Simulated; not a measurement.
# Ce3Tl3In3, r2SCAN: a self-consistent calculation at fixed positions

Program: an electronic-structure code (development build), plane waves with its own PAW datasets. The cell is a known structure type with other elements put in, at an estimated volume. It was generated, and needn't be a real material.

## Input

Lengths are in Å, energies in eV and positions fractional. Keys for the starting density, mixing and convergence are left out.

```yaml
crystal:
  lattice:
    - [3.975293, 6.885406, 0.0]
    - [-3.975293, 6.885406, 0.0]
    - [0.0, 0.0, 4.395648]
  atoms:
    - { symbol: Ce, position: [0.585, 0.415, 0.5] }
    - { symbol: Ce, position: [0.415, 0.0, 0.5] }
    - { symbol: Ce, position: [0.0, 0.585, 0.5] }
    - { symbol: Tl, position: [0.0, 0.0, 0.5] }
    - { symbol: Tl, position: [0.3333, 0.3334, 0.0] }
    - { symbol: Tl, position: [0.6667, 0.6666, 0.0] }
    - { symbol: In, position: [0.245, 0.755, 0.0] }
    - { symbol: In, position: [0.755, 0.0, 0.0] }
    - { symbol: In, position: [0.0, 0.245, 0.0] }
kpoints:
  mp_grid: { grid: [3, 3, 4], shift: [0.0, 0.0, 0.0] }
magnetization:
  spin_polarized: false
scf:
  occupations: { method: cold, width: 0.0117 }
  lower_state_search: standard
hamiltonian:
  pseudopotentials: { kind: paw }
  xc: r2scan
basis:
  ecutwfc: 500
```

## Result

- Free energy: -70982.4196 eV per cell, -7886.9355 eV per atom (its zero depends on the PAW datasets)
- Energy extrapolated to zero smearing: -70982.4192 eV per cell
- Valence electrons: 114
- k-points at the start of the run: 12
- Spin: not polarised

Electrons near each atom are the smooth valence density's integral over a sphere (radii in Å: Ce 1.40, Tl 1.40, In 1.40). The spheres may overlap, only waves up to 11 Å⁻¹ are summed, and the values aren't ionic charges.

| Atom | Electrons |
|---|---|
| Ce 1 | 9.27 |
| Ce 2 | 9.27 |
| Ce 3 | 9.27 |
| Tl 4 | 11.52 |
| Tl 5 | 11.52 |
| Tl 6 | 11.52 |
| In 7 | 11.50 |
| In 8 | 11.50 |
| In 9 | 11.50 |

Long-wave Fourier components of the smooth valence density, as its integral over the cell times exp(-iG·r), in electrons:

| h k l | d, Å | Re | Im |
|---|---|---|---|
| 0 1 0 | 6.885 | 5.16 | 0.00 |
| 1 1 0 | 6.885 | 5.17 | 0.00 |
| 1 0 0 | 6.885 | 5.17 | 0.00 |
| 0 0 1 | 4.396 | 17.0 | 0.00 |
| 1 2 0 | 3.975 | 9.91 | 5.41 |
| 1 -1 0 | 3.975 | 9.91 | 5.41 |
| 2 1 0 | 3.975 | 9.91 | -5.41 |
| 0 1 1 | 3.705 | -2.98 | 0.00 |
| 0 1 -1 | 3.705 | -2.98 | 0.00 |
| 1 0 1 | 3.705 | -2.97 | 0.00 |
| 1 0 -1 | 3.705 | -2.97 | 0.00 |
| 1 1 1 | 3.705 | -2.97 | 0.00 |
| 1 1 -1 | 3.705 | -2.97 | 0.00 |
| 0 2 0 | 3.443 | 2.31 | 0.00 |

This state isn't known to be the ground state.
